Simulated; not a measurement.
# CeS2Cs, BLYP: a self-consistent calculation at fixed positions

Program: an electronic-structure code (development build), plane waves with its own PAW datasets. The cell is a known structure type with other elements put in, then strained and with its atoms displaced. It was generated, and needn't be a real material.

## Input

Lengths are in Å, energies in eV and positions fractional. Keys for the starting density, mixing and convergence are left out.

```yaml
crystal:
  lattice:
    - [2.158553, 3.756218, -0.002158]
    - [-2.159995, 3.75705, -0.003414]
    - [0.002731, -2.51019, 7.753812]
  atoms:
    - { symbol: Ce, position: [0.532679, 0.414541, 0.479096] }
    - { symbol: S, position: [0.272673, 0.299067, 0.722203] }
    - { symbol: S, position: [0.762578, 0.804915, 0.291447] }
    - { symbol: Cs, position: [0.057494, 0.075984, 0.985521] }
kpoints:
  mp_grid: { grid: [5, 5, 3], shift: [0.0, 0.0, 0.0] }
magnetization:
  spin_polarized: false
scf:
  occupations: { method: fermi_dirac }
  lower_state_search: "off"
hamiltonian:
  pseudopotentials: { kind: paw }
  xc: blyp
basis:
  ecutwfc: 420
```

## Result

- Free energy: -14103.8678 eV per cell, -3525.9669 eV per atom (its zero depends on the PAW datasets)
- Energy extrapolated to zero smearing: -14103.7051 eV per cell
- Valence electrons: 33
- k-points at the start of the run: 38
- Spin: not polarised

Electrons near each atom are the smooth valence density's integral over a sphere (radii in Å: Ce 1.40, S 1.32, Cs 1.40). The spheres may overlap, only waves up to 11 Å⁻¹ are summed, and the values aren't ionic charges.

| Atom | Electrons |
|---|---|
| Ce 1 | 9.32 |
| S 2 | 5.34 |
| S 3 | 5.44 |
| Cs 4 | 6.74 |

Long-wave Fourier components of the smooth valence density, as its integral over the cell times exp(-iG·r), in electrons:

| h k l | d, Å | Re | Im |
|---|---|---|---|
| 0 0 1 | 7.752 | -4.95 | -0.48 |
| 0 0 2 | 3.876 | 3.75 | 3.09 |
| 1 1 -1 | 3.709 | -1.87 | -5.34 |
| 0 1 0 | 3.696 | -1.29 | -5.17 |
| 1 0 0 | 3.696 | -2.24 | -0.23 |
| 1 1 0 | 3.573 | 1.93 | 1.93 |
| 0 1 -1 | 3.566 | 2.25 | 2.13 |
| 1 0 -1 | 3.564 | 2.43 | -3.25 |
| 1 1 -2 | 3.157 | 11.8 | -4.35 |
| 1 0 1 | 3.147 | 14.0 | -2.16 |
| 0 1 1 | 3.146 | 12.3 | -0.31 |
| 1 1 1 | 2.920 | -0.92 | -4.49 |
| 0 1 -2 | 2.919 | 0.01 | -3.50 |
| 1 0 -2 | 2.917 | 0.88 | 0.49 |

This state isn't known to be the ground state.
